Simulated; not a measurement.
# Cu2O4Ag2, PBE +U: a self-consistent calculation at fixed positions

Program: an electronic-structure code (development build), plane waves with its own PAW datasets. The cell matches entry 3000419 of the Crystallography Open Database, at 0.999 times its volume per atom.

## Input

Lengths are in Å, energies in eV and positions fractional. Keys for the starting density, mixing and convergence are left out.

```yaml
crystal:
  lattice:
    - [3.03823308, 0.0, 0.0]
    - [-1.51911654, 2.63118583, 0.0]
    - [0.0, 0.0, 12.39187202]
  atoms:
    - { symbol: Cu, position: [0.0, 0.0, 0.0] }
    - { symbol: Cu, position: [0.0, 0.0, 0.5] }
    - { symbol: O, position: [0.33333, 0.66667, 0.08333] }
    - { symbol: O, position: [0.66667, 0.33333, 0.58333] }
    - { symbol: O, position: [0.33333, 0.66667, 0.41667] }
    - { symbol: O, position: [0.66667, 0.33333, 0.91667] }
    - { symbol: Ag, position: [0.33333, 0.66667, 0.25] }
    - { symbol: Ag, position: [0.66667, 0.33333, 0.75] }
kpoints:
  mp_grid: { grid: [7, 7, 2], shift: [0.0, 0.0, 0.5] }
magnetization:
  spin_polarized: true
scf:
  occupations: { method: fermi_dirac }
hamiltonian:
  pseudopotentials: { kind: paw }
  xc: pbe
  hubbard:
    projectors: all-electron-ortho-atomic
    sites: [{ species: Cu, l: d, u_eff: 1.83 }]
basis:
  ecutwfc: 420
```

## Result

- Free energy: -30692.8749 eV per cell, -3836.6094 eV per atom (its zero depends on the PAW datasets)
- Energy extrapolated to zero smearing: -30692.8180 eV per cell
- Valence electrons: 100
- k-points at the start of the run: 8
- Spin: collinear
- Total spin moment of the cell: about 3.3 μB

Electrons near each atom are the smooth valence density's integral over a sphere (radii in Å: Cu 1.40, O 0.95, Ag 1.40). The spheres may overlap, only waves up to 11 Å⁻¹ are summed, and the values aren't ionic charges. The spin moments are the program's own, from other spheres that don't overlap.

| Atom | Electrons | Spin moment, μB |
|---|---|---|
| Cu 1 | 18.96 | 0.77 |
| Cu 2 | 18.96 | 0.77 |
| O 3 | 5.60 | 0.39 |
| O 4 | 5.60 | 0.39 |
| O 5 | 5.60 | 0.39 |
| O 6 | 5.60 | 0.39 |
| Ag 7 | 18.09 | 0.06 |
| Ag 8 | 18.09 | 0.06 |

Long-wave Fourier components of the smooth valence density, as the integral over the cell of the density times exp(-iG·r), in electrons:

| h k l | d, Å | Re | Im |
|---|---|---|---|
| 0 0 2 | 6.196 | 12.3 | 0.00 |
| 0 0 4 | 3.098 | 45.9 | 0.00 |
| 0 1 0 | 2.631 | 7.71 | 0.00 |
| 1 0 0 | 2.631 | 7.71 | 0.00 |
| 1 -1 0 | 2.631 | 7.71 | 0.00 |
| 0 1 1 | 2.574 | 26.0 | 0.00 |
| 0 1 -1 | 2.574 | -26.0 | 0.00 |
| 1 0 1 | 2.574 | -26.0 | 0.00 |
| 1 0 -1 | 2.574 | 26.0 | 0.00 |
| 1 -1 1 | 2.574 | 26.0 | 0.00 |
| 1 -1 -1 | 2.574 | -26.0 | 0.00 |
| 0 1 2 | 2.422 | 32.6 | 0.00 |
| 0 1 -2 | 2.422 | 32.6 | 0.00 |
| 1 0 2 | 2.422 | 32.6 | 0.00 |

This state isn't known to be the ground state.
